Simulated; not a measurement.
# Si4Ca3, r2SCAN: a self-consistent calculation at fixed positions

Program: an electronic-structure code (development build), plane waves with its own PAW datasets. The cell is a crystal's, with a point defect. It was generated, and needn't be a real material.

## Input

Lengths are in Å, energies in eV and positions fractional. Keys for the starting density, mixing and convergence are left out.

```yaml
crystal:
  lattice:
    - [-7.465397, 0.027493, 0.068619]
    - [0.016137, -4.421396, -0.011257]
    - [-0.055431, 2.223936, 5.207598]
  atoms:
    - { symbol: Si, position: [0.363277, 0.071475, 0.110717] }
    - { symbol: Si, position: [0.861955, 0.089384, 0.156088] }
    - { symbol: Si, position: [0.110434, 0.922418, 0.863854] }
    - { symbol: Si, position: [0.636488, 0.948098, 0.893947] }
    - { symbol: Ca, position: [0.86319, 0.400937, 0.735052] }
    - { symbol: Ca, position: [0.094014, 0.673644, 0.321658] }
    - { symbol: Ca, position: [0.610505, 0.666561, 0.314246] }
kpoints:
  mp_grid: { grid: [3, 5, 4], shift: [0.5, 0.5, 0.5] }
magnetization:
  spin_polarized: false
scf:
  occupations: { method: gaussian, width: 0.0299 }
  lower_state_search: "off"
hamiltonian:
  pseudopotentials: { kind: paw }
  xc: r2scan
basis:
  ecutwfc: 500
```

## Result

- Free energy: -8022.9912 eV per cell, -1146.1416 eV per atom (its zero depends on the PAW datasets)
- Energy extrapolated to zero smearing: -8022.9902 eV per cell
- Valence electrons: 46
- k-points at the start of the run: 30
- Spin: not polarised

Electrons near each atom are the smooth valence density's integral over a sphere (radii in Å: Si 1.40, Ca 1.40). The spheres may overlap, only waves up to 11 Å⁻¹ are summed, and the values aren't ionic charges.

| Atom | Electrons |
|---|---|
| Si 1 | 3.37 |
| Si 2 | 3.68 |
| Si 3 | 3.45 |
| Si 4 | 3.61 |
| Ca 5 | 8.58 |
| Ca 6 | 8.50 |
| Ca 7 | 8.47 |

Long-wave Fourier components of the smooth valence density, as its integral over the cell times exp(-iG·r), in electrons:

| h k l | d, Å | Re | Im |
|---|---|---|---|
| 1 0 0 | 7.464 | 6.67 | 7.81 |
| 0 0 1 | 5.201 | 0.30 | -6.63 |
| 1 0 1 | 4.304 | -5.61 | 3.94 |
| 1 0 -1 | 4.231 | 3.12 | -4.94 |
| 0 1 -1 | 4.076 | -4.06 | -5.13 |
| 0 1 0 | 4.062 | -5.03 | 7.70 |
| 2 0 0 | 3.732 | 2.18 | -5.92 |
| 1 -1 1 | 3.599 | 1.68 | -5.87 |
| 1 1 0 | 3.568 | -0.73 | -5.77 |
| 1 -1 0 | 3.567 | -5.84 | -2.29 |
| 1 1 -1 | 3.557 | -6.01 | 0.75 |
| 2 0 1 | 3.059 | -13.5 | 0.34 |
| 2 0 -1 | 3.006 | 10.6 | 7.04 |
| 2 -1 1 | 2.772 | 12.2 | 6.48 |

This state isn't known to be the ground state.
